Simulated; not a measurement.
# F6HgBiCs2, a composed functional: a self-consistent calculation at fixed positions

Program: an electronic-structure code (development build), plane waves with its own PAW datasets. The cell is a known structure type with other elements put in, then strained and with its atoms displaced. It was generated, and needn't be a real material.

## Input

Lengths are in Å, energies in eV and positions fractional. Keys for the starting density, mixing and convergence are left out.

```yaml
crystal:
  lattice:
    - [-0.116011, 4.602392, 4.726549]
    - [4.792152, -0.076415, 4.686953]
    - [4.811995, 4.582639, -0.096258]
  atoms:
    - { symbol: F, position: [0.769308, 0.24435, 0.249465] }
    - { symbol: F, position: [0.232786, 0.760091, 0.253406] }
    - { symbol: F, position: [0.235961, 0.755946, 0.766882] }
    - { symbol: F, position: [0.759639, 0.238103, 0.762695] }
    - { symbol: F, position: [0.252136, 0.235186, 0.753585] }
    - { symbol: F, position: [0.755636, 0.763212, 0.235895] }
    - { symbol: Hg, position: [0.495976, 0.499281, 0.487533] }
    - { symbol: Bi, position: [0.988552, 0.993331, 0.009106] }
    - { symbol: Cs, position: [0.254793, 0.238736, 0.25122] }
    - { symbol: Cs, position: [0.755954, 0.751863, 0.753729] }
kpoints:
  mp_grid: { grid: [3, 4, 3], shift: [0.5, 0.5, 0.5] }
magnetization:
  spin_polarized: false
scf:
  occupations: { method: fermi_dirac, width: 0.0135 }
  lower_state_search: "off"
hamiltonian:
  pseudopotentials: { kind: paw }
  xc:
    exchange: { pbe: { weight: 1.0, kappa: 1.231, mu: 0.2486 } }
    correlation: pbesol
basis:
  ecutwfc: 420
```

## Result

- Free energy: -42691.4204 eV per cell, -4269.1420 eV per atom (its zero depends on the PAW datasets)
- Energy extrapolated to zero smearing: -42691.4191 eV per cell
- Valence electrons: 95
- k-points at the start of the run: 18
- Spin: not polarised

Electrons near each atom are the smooth valence density's integral over a sphere (radii in Å: F 0.96, Hg 1.40, Bi 1.40, Cs 1.40). The spheres may overlap, only waves up to 11 Å⁻¹ are summed, and the values aren't ionic charges.

| Atom | Electrons |
|---|---|
| F 1 | 6.67 |
| F 2 | 6.69 |
| F 3 | 6.66 |
| F 4 | 6.69 |
| F 5 | 6.67 |
| F 6 | 6.69 |
| Hg 7 | 18.45 |
| Bi 8 | 12.61 |
| Cs 9 | 6.70 |
| Cs 10 | 6.70 |

Long-wave Fourier components of the smooth valence density, as its integral over the cell times exp(-iG·r), in electrons:

| h k l | d, Å | Re | Im |
|---|---|---|---|
| 1 0 0 | 5.544 | -2.70 | 0.37 |
| 0 0 1 | 5.515 | -3.40 | -1.99 |
| 0 1 0 | 5.488 | -2.30 | 0.40 |
| 1 1 1 | 5.370 | -4.96 | -1.18 |
| 0 1 1 | 4.858 | 29.2 | 1.60 |
| 1 1 0 | 4.753 | 29.1 | 2.15 |
| 1 0 1 | 4.630 | 29.0 | 1.92 |
| 1 0 -1 | 3.447 | 18.6 | 1.41 |
| 1 -1 0 | 3.386 | 18.4 | -0.30 |
| 1 2 1 | 3.350 | 17.9 | 2.83 |
| 0 1 -1 | 3.337 | 18.0 | 0.43 |
| 1 1 2 | 3.318 | 17.6 | 4.99 |
| 2 1 1 | 3.296 | 17.4 | 1.57 |
| 1 -1 -1 | 2.947 | -5.42 | 1.41 |

This state isn't known to be the ground state.
